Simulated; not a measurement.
# B2Co3Tm, a composed functional: a self-consistent calculation at fixed positions

Program: an electronic-structure code (development build), plane waves with its own PAW datasets. The cell is a known structure type with other elements put in, at an estimated volume. It was generated, and needn't be a real material.

## Input

Lengths are in Å, energies in eV and positions fractional. Keys for the starting density, mixing and convergence are left out.

```yaml
crystal:
  lattice:
    - [2.47541961, 4.2875494, 0.0]
    - [-2.47541961, 4.2875494, 0.0]
    - [0.0, 0.0, 2.98273084]
  atoms:
    - { symbol: B, position: [0.3333, 0.3334, 0.0] }
    - { symbol: B, position: [0.6666, 0.6667, 0.0] }
    - { symbol: Co, position: [0.5, 0.5, 0.5] }
    - { symbol: Co, position: [0.5, 0.0, 0.5] }
    - { symbol: Co, position: [0.0, 0.5, 0.5] }
    - { symbol: Tm, position: [0.0, 0.0, 0.0] }
kpoints:
  mp_grid: { grid: [4, 4, 6], shift: [0.0, 0.0, 0.0] }
magnetization:
  spin_polarized: false
scf:
  occupations: { method: fermi_dirac }
  lower_state_search: "off"
hamiltonian:
  pseudopotentials: { kind: paw }
  xc: { exchange: rpbe, correlation: vwn5 }
basis:
  ecutwfc: 420
```

## Result

- Free energy: -28808.7492 eV per cell, -4801.4582 eV per atom (its zero depends on the PAW datasets)
- Energy extrapolated to zero smearing: -28808.5072 eV per cell
- Valence electrons: 80
- k-points at the start of the run: 28
- Spin: not polarised

Electrons near each atom are the smooth valence density's integral over a sphere (radii in Å: B 1.15, Co 1.39, Tm 1.40). The spheres may overlap, only waves up to 11 Å⁻¹ are summed, and the values aren't ionic charges.

| Atom | Electrons |
|---|---|
| B 1 | 3.14 |
| B 2 | 3.14 |
| Co 3 | 17.49 |
| Co 4 | 17.48 |
| Co 5 | 17.48 |
| Tm 6 | 21.05 |

Long-wave Fourier components of the smooth valence density, as its integral over the cell times exp(-iG·r), in electrons:

| h k l | d, Å | Re | Im |
|---|---|---|---|
| 0 1 0 | 4.288 | 2.03 | 0.00 |
| 1 0 0 | 4.288 | 2.03 | 0.00 |
| 1 1 0 | 4.287 | 2.03 | 0.00 |
| 0 0 1 | 2.983 | -19.3 | 0.00 |
| 1 -1 0 | 2.475 | 4.47 | 0.00 |
| 1 2 0 | 2.475 | 4.47 | 0.00 |
| 2 1 0 | 2.475 | 4.47 | 0.00 |
| 0 1 1 | 2.449 | 24.1 | 0.00 |
| 0 1 -1 | 2.449 | 24.1 | 0.00 |
| 1 0 1 | 2.449 | 24.1 | 0.00 |
| 1 0 -1 | 2.449 | 24.1 | 0.00 |
| 1 1 1 | 2.449 | 24.1 | 0.00 |
| 1 1 -1 | 2.449 | 24.1 | 0.00 |
| 0 2 0 | 2.144 | 42.1 | 0.00 |

This state isn't known to be the ground state.
